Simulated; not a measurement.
# NTa2, r2SCAN: a self-consistent calculation at fixed positions

Program: an electronic-structure code (development build), plane waves with its own PAW datasets. The cell is a crystal's, with a point defect. It was generated, and needn't be a real material.

## Input

Lengths are in Å, energies in eV and positions fractional. Keys for the starting density, mixing and convergence are left out.

```yaml
crystal:
  lattice:
    - [2.851279, -0.14334, -3.280283]
    - [-0.09299, 3.101589, 0.045358]
    - [2.765021, -0.042641, 3.202577]
  atoms:
    - { symbol: "N", position: [0.483361, 0.975886, 0.49188] }
    - { symbol: Ta, position: [0.984057, 0.486075, 0.54776] }
    - { symbol: Ta, position: [0.50118, 0.51778, 0.965762] }
kpoints:
  mp_grid: { grid: [4, 6, 4], shift: [0.5, 0.5, 0.5] }
magnetization:
  spin_polarized: false
scf:
  occupations: { method: methfessel_paxton, width: 0.0381 }
  lower_state_search: "off"
hamiltonian:
  pseudopotentials: { kind: paw }
  xc: r2scan
basis:
  ecutwfc: 500
```

## Result

- Free energy: -20270.1300 eV per cell, -6756.7100 eV per atom (its zero depends on the PAW datasets)
- Energy extrapolated to zero smearing: -20270.1300 eV per cell
- Valence electrons: 31
- k-points at the start of the run: 48
- Spin: not polarised

Electrons near each atom are the smooth valence density's integral over a sphere (radii in Å: N 1.02, Ta 1.40). The spheres may overlap, only waves up to 11 Å⁻¹ are summed, and the values aren't ionic charges.

| Atom | Electrons |
|---|---|
| N 1 | 4.58 |
| Ta 2 | 10.97 |
| Ta 3 | 10.98 |

Long-wave Fourier components of the smooth valence density, as its integral over the cell times exp(-iG·r), in electrons:

| h k l | d, Å | Re | Im |
|---|---|---|---|
| 1 0 0 | 4.295 | -4.07 | 0.53 |
| 0 0 1 | 4.187 | -3.79 | 4.43 |
| 1 0 -1 | 3.240 | -9.83 | -1.02 |
| 0 1 0 | 3.096 | -10.1 | 0.70 |
| 1 0 1 | 2.803 | -8.37 | 0.45 |
| 1 -1 0 | 2.595 | -2.98 | 0.58 |
| 0 1 -1 | 2.523 | -2.96 | 3.48 |
| 0 1 1 | 2.457 | -2.79 | -2.26 |
| 1 1 0 | 2.435 | -2.58 | -2.25 |
| 1 -1 -1 | 2.271 | 11.0 | 0.58 |
| 1 1 -1 | 2.207 | 9.99 | 1.04 |
| 2 0 0 | 2.147 | 9.94 | 1.21 |
| 1 -1 1 | 2.146 | 9.72 | 0.14 |
| 0 0 2 | 2.093 | 8.70 | -0.24 |

This state isn't known to be the ground state.
